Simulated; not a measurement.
# Ag2GeSiCa, r2SCAN: a self-consistent calculation at fixed positions

Program: an electronic-structure code (development build), plane waves with its own PAW datasets. The cell is a crystal's, with a point defect. It was generated, and needn't be a real material.

## Input

Lengths are in Å, energies in eV and positions fractional. Keys for the starting density, mixing and convergence are left out.

```yaml
crystal:
  lattice:
    - [0.090551, 3.989017, -0.015889]
    - [4.417461, 0.090551, -0.058756]
    - [2.328163, 2.059838, -5.29442]
  atoms:
    - { symbol: Ag, position: [0.756279, 0.263683, 0.47684] }
    - { symbol: Ag, position: [0.224113, 0.703113, 0.510359] }
    - { symbol: Ge, position: [0.344021, 0.402489, 0.241349] }
    - { symbol: Si, position: [0.578624, 0.660319, 0.759031] }
    - { symbol: Ca, position: [0.964006, 0.969484, 0.007019] }
kpoints:
  mp_grid: { grid: [5, 5, 4], shift: [0.5, 0.0, 0.5] }
magnetization:
  spin_polarized: false
scf:
  occupations: { method: fermi_dirac, width: 0.0531 }
  lower_state_search: "off"
hamiltonian:
  pseudopotentials: { kind: paw }
  xc: r2scan
basis:
  ecutwfc: 500
```

## Result

- Free energy: -21971.8130 eV per cell, -4394.3626 eV per atom (its zero depends on the PAW datasets)
- Energy extrapolated to zero smearing: -21971.8045 eV per cell
- Valence electrons: 66
- k-points at the start of the run: 50
- Spin: not polarised

Electrons near each atom are the smooth valence density's integral over a sphere (radii in Å: Ag 1.40, Ge 1.40, Si 1.40, Ca 1.40). The spheres may overlap, only waves up to 11 Å⁻¹ are summed, and the values aren't ionic charges.

| Atom | Electrons |
|---|---|
| Ag 1 | 18.48 |
| Ag 2 | 18.43 |
| Ge 3 | 13.43 |
| Si 4 | 3.50 |
| Ca 5 | 8.44 |

Long-wave Fourier components of the smooth valence density, as its integral over the cell times exp(-iG·r), in electrons:

| h k l | d, Å | Re | Im |
|---|---|---|---|
| 0 0 1 | 5.255 | -23.9 | -11.1 |
| 0 1 1 | 4.109 | 0.62 | 9.28 |
| 0 1 0 | 4.030 | -9.11 | -4.00 |
| 1 0 1 | 3.736 | -3.65 | 5.23 |
| 1 0 0 | 3.719 | 1.72 | -6.50 |
| 1 1 1 | 3.023 | -8.43 | -2.31 |
| 1 -1 0 | 2.897 | -9.44 | 5.15 |
| 0 1 2 | 2.781 | 13.0 | 6.02 |
| 0 1 -1 | 2.708 | 17.2 | -5.66 |
| 1 1 2 | 2.648 | 28.0 | -1.07 |
| 1 0 2 | 2.641 | 7.14 | 7.89 |
| 0 0 2 | 2.628 | 17.4 | 0.44 |
| 1 0 -1 | 2.623 | 7.47 | -3.55 |
| 1 1 0 | 2.594 | 25.4 | 13.7 |

This state isn't known to be the ground state.
